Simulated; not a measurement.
# Hg2Ag2V2O8, PBE: a self-consistent calculation at fixed positions

Program: an electronic-structure code (development build), plane waves with its own PAW datasets. The cell is strained, with displaced atoms. It was generated, and needn't be a real material.

## Input

Lengths are in Å, energies in eV and positions fractional. Keys for the starting density, mixing and convergence are left out.

```yaml
crystal:
  lattice:
    - [0.000754, 5.699339, 0.046333]
    - [4.99587, -2.848996, 0.011687]
    - [0.519435, -0.058938, -7.328255]
  atoms:
    - { symbol: Hg, position: [0.991893, 0.997144, 0.49998] }
    - { symbol: Hg, position: [0.999131, 0.005119, 0.999159] }
    - { symbol: Ag, position: [0.641145, 0.282171, 0.243786] }
    - { symbol: Ag, position: [0.350612, 0.722499, 0.753491] }
    - { symbol: V, position: [0.677274, 0.371419, 0.760033] }
    - { symbol: V, position: [0.308626, 0.62395, 0.253693] }
    - { symbol: O, position: [0.338975, 0.281972, 0.767765] }
    - { symbol: O, position: [0.065121, 0.73304, 0.23411] }
    - { symbol: O, position: [0.932644, 0.733415, 0.752685] }
    - { symbol: O, position: [0.194754, 0.260747, 0.254617] }
    - { symbol: O, position: [0.500428, 0.757196, 0.444748] }
    - { symbol: O, position: [0.739954, 0.247956, 0.555905] }
    - { symbol: O, position: [0.776582, 0.232378, 0.952752] }
    - { symbol: O, position: [0.530999, 0.754144, 0.055165] }
kpoints:
  mp_grid: { grid: [4, 4, 3], shift: [0.0, 0.0, 0.0] }
magnetization:
  spin_polarized: false
scf:
  occupations: { method: fermi_dirac }
  lower_state_search: "off"
hamiltonian:
  pseudopotentials: { kind: paw }
  xc: pbe
basis:
  ecutwfc: 420
```

## Result

- Free energy: -53169.0816 eV per cell, -3797.7915 eV per atom (its zero depends on the PAW datasets)
- Energy extrapolated to zero smearing: -53169.0798 eV per cell
- Valence electrons: 152
- k-points at the start of the run: 26
- Spin: not polarised

Electrons near each atom are the smooth valence density's integral over a sphere (radii in Å: Hg 1.40, Ag 1.40, V 1.40, O 0.95). The spheres may overlap, only waves up to 11 Å⁻¹ are summed, and the values aren't ionic charges.

| Atom | Electrons |
|---|---|
| Hg 1 | 18.38 |
| Hg 2 | 18.41 |
| Ag 3 | 17.82 |
| Ag 4 | 17.82 |
| V 5 | 13.76 |
| V 6 | 13.81 |
| O 7 | 5.63 |
| O 8 | 5.59 |
| O 9 | 5.60 |
| O 10 | 5.61 |
| O 11 | 5.62 |
| O 12 | 5.56 |
| O 13 | 5.61 |
| O 14 | 5.58 |

Long-wave Fourier components of the smooth valence density, as its integral over the cell times exp(-iG·r), in electrons:

| h k l | d, Å | Re | Im |
|---|---|---|---|
| 0 0 1 | 7.331 | 2.78 | -0.19 |
| 0 1 0 | 4.986 | 10.6 | -0.27 |
| 1 0 0 | 4.951 | 3.36 | 2.25 |
| 1 -1 0 | 4.945 | 2.72 | 2.46 |
| 0 1 1 | 4.251 | -9.22 | -1.35 |
| 1 -1 -1 | 4.189 | -2.50 | -0.64 |
| 1 0 1 | 4.137 | -0.96 | -0.24 |
| 1 0 -1 | 4.070 | 2.33 | 1.62 |
| 1 -1 1 | 4.015 | 3.61 | 0.30 |
| 0 1 -1 | 4.006 | 8.55 | -1.56 |
| 0 0 2 | 3.666 | -22.3 | 1.37 |
| 0 1 2 | 3.047 | 44.8 | -1.03 |
| 1 -1 -2 | 3.011 | 35.8 | 15.7 |
| 1 0 2 | 2.971 | 35.3 | 16.1 |

This state isn't known to be the ground state.
